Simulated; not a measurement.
# Cu2La2Te2, PBE: a self-consistent calculation at fixed positions

Program: an electronic-structure code (development build), plane waves with its own PAW datasets. The cell is a known structure type with other elements put in, then strained and with its atoms displaced. It was generated, and needn't be a real material.

## Input

Lengths are in Å, energies in eV and positions fractional. Keys for the starting density, mixing and convergence are left out.

```yaml
crystal:
  lattice:
    - [4.568299, 0.00125, -0.014191]
    - [0.00125, 4.559439, 0.030294]
    - [-0.023036, 0.049176, 7.512009]
  atoms:
    - { symbol: Cu, position: [0.734658, 0.25598, 0.497293] }
    - { symbol: Cu, position: [0.252841, 0.750436, 0.502838] }
    - { symbol: La, position: [0.260063, 0.23916, 0.160709] }
    - { symbol: La, position: [0.761263, 0.752717, 0.824078] }
    - { symbol: Te, position: [0.230399, 0.248886, 0.720898] }
    - { symbol: Te, position: [0.765757, 0.750577, 0.287057] }
kpoints:
  mp_grid: { grid: [4, 4, 3], shift: [0.0, 0.0, 0.5] }
magnetization:
  spin_polarized: false
scf:
  occupations: { method: fermi_dirac }
  lower_state_search: "off"
hamiltonian:
  pseudopotentials: { kind: paw }
  xc: pbe
basis:
  ecutwfc: 420
```

## Result

- Free energy: -39714.0755 eV per cell, -6619.0126 eV per atom (its zero depends on the PAW datasets)
- Energy extrapolated to zero smearing: -39714.0162 eV per cell
- Valence electrons: 92
- k-points at the start of the run: 26
- Spin: not polarised

Electrons near each atom are the smooth valence density's integral over a sphere (radii in Å: Cu 1.40, La 1.40, Te 1.40). The spheres may overlap, only waves up to 11 Å⁻¹ are summed, and the values aren't ionic charges.

| Atom | Electrons |
|---|---|
| Cu 1 | 18.38 |
| Cu 2 | 18.38 |
| La 3 | 8.19 |
| La 4 | 8.19 |
| Te 5 | 14.16 |
| Te 6 | 14.15 |

Long-wave Fourier components of the smooth valence density, as its integral over the cell times exp(-iG·r), in electrons:

| h k l | d, Å | Re | Im |
|---|---|---|---|
| 0 0 1 | 7.511 | -33.1 | 0.61 |
| 1 0 0 | 4.568 | 0.90 | -0.05 |
| 0 1 0 | 4.559 | 0.14 | 0.02 |
| 0 1 1 | 3.920 | 12.5 | -1.26 |
| 1 0 -1 | 3.914 | -11.4 | -1.97 |
| 1 0 1 | 3.892 | 14.0 | 0.01 |
| 0 1 -1 | 3.875 | -10.9 | -0.85 |
| 0 0 2 | 3.756 | 5.81 | 0.45 |
| 1 1 0 | 3.228 | 1.50 | 0.68 |
| 1 -1 0 | 3.226 | -1.41 | -2.40 |
| 1 -1 -1 | 2.979 | 31.1 | 1.11 |
| 1 1 1 | 2.971 | -27.1 | -0.65 |
| 1 1 -1 | 2.960 | -30.7 | -0.19 |
| 1 -1 1 | 2.950 | 26.5 | 1.65 |

This state isn't known to be the ground state.
